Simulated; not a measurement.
# Sm2Ag4Si4, PBE: a self-consistent calculation at fixed positions

Program: an electronic-structure code (development build), plane waves with its own PAW datasets. The cell is a known structure type with other elements put in, at an estimated volume. It was generated, and needn't be a real material.

## Input

Lengths are in Å, energies in eV and positions fractional. Keys for the starting density, mixing and convergence are left out.

```yaml
crystal:
  lattice:
    - [2.08555663, 6.25666989, -5.48592119]
    - [4.17111326, 0.0, 0.0]
    - [-2.08555663, 2.08555663, 5.48592119]
  atoms:
    - { symbol: Sm, position: [0.0, 0.0, 0.0], spin: 5.0 }
    - { symbol: Sm, position: [0.5, 0.0, 0.5], spin: 5.0 }
    - { symbol: Ag, position: [0.125, 0.25, 0.625] }
    - { symbol: Ag, position: [0.625, 0.25, 0.125] }
    - { symbol: Ag, position: [0.375, 0.75, 0.875] }
    - { symbol: Ag, position: [0.875, 0.75, 0.375] }
    - { symbol: Si, position: [0.3125, 0.375, 0.0625] }
    - { symbol: Si, position: [0.8125, 0.375, 0.5625] }
    - { symbol: Si, position: [0.1875, 0.625, 0.4375] }
    - { symbol: Si, position: [0.6875, 0.625, 0.9375] }
kpoints:
  mp_grid: { grid: [3, 5, 4], shift: [0.5, 0.0, 0.0] }
magnetization:
  spin_polarized: true
scf:
  occupations: { method: fermi_dirac }
hamiltonian:
  pseudopotentials: { kind: paw }
  xc: pbe
basis:
  ecutwfc: 420
```

## Result

- Free energy: -49397.3932 eV per cell, -4939.7393 eV per atom (its zero depends on the PAW datasets)
- Energy extrapolated to zero smearing: -49397.1311 eV per cell
- Valence electrons: 124
- k-points at the start of the run: 31
- Spin: collinear
- Total spin moment of the cell: about 11.4 μB

Electrons near each atom are the smooth valence density's integral over a sphere (radii in Å: Sm 1.40, Ag 1.40, Si 1.40). The spheres may overlap, only waves up to 11 Å⁻¹ are summed, and the values aren't ionic charges. The spin moments are the program's own, from other spheres that don't overlap.

| Atom | Electrons | Spin moment, μB |
|---|---|---|
| Sm 1 | 13.71 | 5.57 |
| Sm 2 | 13.71 | 5.57 |
| Ag 3 | 18.38 | -0.01 |
| Ag 4 | 18.38 | -0.01 |
| Ag 5 | 18.38 | -0.01 |
| Ag 6 | 18.38 | -0.01 |
| Si 7 | 3.45 | -0.02 |
| Si 8 | 3.45 | -0.02 |
| Si 9 | 3.45 | -0.02 |
| Si 10 | 3.45 | -0.02 |

Long-wave Fourier components of the smooth valence density, as its integral over the cell times exp(-iG·r), in electrons:

| h k l | d, Å | Re | Im |
|---|---|---|---|
| 1 0 -1 | 5.486 | -40.6 | 0.00 |
| 1 1 -1 | 3.899 | 16.2 | 0.00 |
| 0 1 0 | 3.899 | 16.2 | 0.00 |
| 1 0 1 | 3.899 | 16.1 | 0.00 |
| 2 0 0 | 3.899 | 16.1 | 0.00 |
| 1 -1 1 | 2.949 | -28.7 | 0.00 |
| 2 1 0 | 2.949 | -28.7 | 0.00 |
| 1 -1 -1 | 2.750 | 18.2 | 0.00 |
| 2 1 -2 | 2.750 | 18.2 | 0.00 |
| 3 0 -1 | 2.750 | 18.2 | 0.00 |
| 0 0 2 | 2.750 | 18.2 | 0.00 |
| 2 0 -2 | 2.743 | 59.5 | 0.00 |
| 3 1 -1 | 2.598 | 59.7 | 0.00 |
| 0 1 -2 | 2.598 | 59.7 | 0.00 |

This state isn't known to be the ground state. An open f shell has many self-consistent states, and a run often ends in a higher one.
